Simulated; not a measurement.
# ScCd6, PBE: a self-consistent calculation at fixed positions

Program: an electronic-structure code (development build), plane waves with its own PAW datasets. The cell is a crystal's, with a point defect. It was generated, and needn't be a real material.

## Input

Lengths are in Å, energies in eV and positions fractional. Keys for the starting density, mixing and convergence are left out.

```yaml
crystal:
  lattice:
    - [2.996981, 5.241643, -0.095878]
    - [-3.15592, 5.333406, -0.052395]
    - [-0.033337, -0.065631, 4.897837]
  atoms:
    - { symbol: Sc, position: [0.326271, 0.337633, 0.249366] }
    - { symbol: Cd, position: [0.822911, 0.834319, 0.240764] }
    - { symbol: Cd, position: [0.176808, 0.668841, 0.76266] }
    - { symbol: Cd, position: [0.348598, 0.831794, 0.253205] }
    - { symbol: Cd, position: [0.171656, 0.163151, 0.747484] }
    - { symbol: Cd, position: [0.843291, 0.331762, 0.240469] }
    - { symbol: Cd, position: [0.635058, 0.185647, 0.727233] }
kpoints:
  mp_grid: { grid: [4, 4, 4], shift: [0.0, 0.5, 0.5] }
magnetization:
  spin_polarized: false
scf:
  occupations: { method: methfessel_paxton, width: 0.0981 }
  lower_state_search: "off"
hamiltonian:
  pseudopotentials: { kind: paw }
  xc: pbe
basis:
  ecutwfc: 420
```

## Result

- Free energy: -51662.9033 eV per cell, -7380.4148 eV per atom (its zero depends on the PAW datasets)
- Energy extrapolated to zero smearing: -51662.9025 eV per cell
- Valence electrons: 131
- k-points at the start of the run: 32
- Spin: not polarised

Electrons near each atom are the smooth valence density's integral over a sphere (radii in Å: Sc 1.40, Cd 1.40). The spheres may overlap, only waves up to 11 Å⁻¹ are summed, and the values aren't ionic charges.

| Atom | Electrons |
|---|---|
| Sc 1 | 9.56 |
| Cd 2 | 18.77 |
| Cd 3 | 18.78 |
| Cd 4 | 18.79 |
| Cd 5 | 18.81 |
| Cd 6 | 18.79 |
| Cd 7 | 18.81 |

Long-wave Fourier components of the smooth valence density, as its integral over the cell times exp(-iG·r), in electrons:

| h k l | d, Å | Re | Im |
|---|---|---|---|
| 0 1 0 | 5.387 | 11.5 | -8.29 |
| 1 1 0 | 5.284 | 9.49 | 5.93 |
| 1 0 0 | 5.247 | 7.48 | -9.76 |
| 0 0 1 | 4.896 | 0.35 | -8.82 |
| 1 1 -1 | 3.642 | 20.7 | -6.58 |
| 1 0 -1 | 3.627 | -19.9 | -1.75 |
| 0 1 -1 | 3.626 | -21.9 | 0.40 |
| 0 1 1 | 3.621 | 18.5 | 5.41 |
| 1 1 1 | 3.543 | -21.2 | 5.43 |
| 1 0 1 | 3.534 | 25.3 | 0.28 |
| 1 2 0 | 3.098 | -21.0 | -0.71 |
| 1 -1 0 | 3.075 | -20.2 | -0.47 |
| 2 1 0 | 3.018 | -20.0 | -5.47 |
| 0 2 0 | 2.693 | -42.3 | 6.49 |

This state isn't known to be the ground state.
